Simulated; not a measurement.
# Nd2Pd2P2, PBE: a self-consistent calculation at fixed positions

Program: an electronic-structure code (development build), plane waves with its own PAW datasets. The cell is disordered. It was generated, and needn't be a real material.

## Input

Lengths are in Å, energies in eV and positions fractional. Keys for the starting density, mixing and convergence are left out.

```yaml
crystal:
  lattice:
    - [5.219895, -0.775088, 0.264939]
    - [-0.281782, 4.417985, 0.882855]
    - [-0.544125, 1.068319, 5.749594]
  atoms:
    - { symbol: Nd, position: [0.104125, 0.106536, 0.672067] }
    - { symbol: Nd, position: [0.677507, 0.405409, 0.856086] }
    - { symbol: Pd, position: [0.577307, 0.585595, 0.264928] }
    - { symbol: Pd, position: [0.200878, 0.155821, 0.162876] }
    - { symbol: P, position: [0.354226, 0.750443, 0.515294] }
    - { symbol: P, position: [0.024843, 0.580421, 0.215462] }
kpoints:
  mp_grid: { grid: [4, 5, 4], shift: [0.5, 0.5, 0.0] }
magnetization:
  spin_polarized: false
scf:
  occupations: { method: fermi_dirac }
  lower_state_search: "off"
hamiltonian:
  pseudopotentials: { kind: paw }
  xc: pbe
basis:
  ecutwfc: 420
```

## Result

- Free energy: -30119.3030 eV per cell, -5019.8838 eV per atom (its zero depends on the PAW datasets)
- Energy extrapolated to zero smearing: -30118.7485 eV per cell
- Valence electrons: 74
- k-points at the start of the run: 40
- Spin: not polarised

Electrons near each atom are the smooth valence density's integral over a sphere (radii in Å: Nd 1.40, Pd 1.40, P 1.39). The spheres may overlap, only waves up to 11 Å⁻¹ are summed, and the values aren't ionic charges.

| Atom | Electrons |
|---|---|
| Nd 1 | 11.73 |
| Nd 2 | 11.64 |
| Pd 3 | 17.39 |
| Pd 4 | 17.51 |
| P 5 | 4.81 |
| P 6 | 4.73 |

Long-wave Fourier components of the smooth valence density, as its integral over the cell times exp(-iG·r), in electrons:

| h k l | d, Å | Re | Im |
|---|---|---|---|
| 0 0 1 | 5.444 | 5.34 | -14.2 |
| 1 0 0 | 5.182 | -3.93 | -7.92 |
| 0 1 0 | 4.113 | -7.29 | -10.8 |
| 0 1 1 | 4.089 | 3.86 | -1.64 |
| 1 0 1 | 3.762 | -6.05 | 10.4 |
| 1 0 -1 | 3.745 | 6.21 | -6.91 |
| 1 -1 0 | 3.555 | 28.3 | -10.0 |
| 1 -1 -1 | 3.531 | -0.19 | 7.12 |
| 1 1 0 | 2.968 | 5.95 | -28.4 |
| 1 1 1 | 2.963 | -11.6 | 5.89 |
| 0 1 -1 | 2.819 | -5.70 | -12.5 |
| 0 1 2 | 2.795 | -2.09 | -13.0 |
| 0 0 2 | 2.722 | -19.7 | -7.52 |
| 1 -1 1 | 2.621 | 3.64 | -19.3 |

This state isn't known to be the ground state.
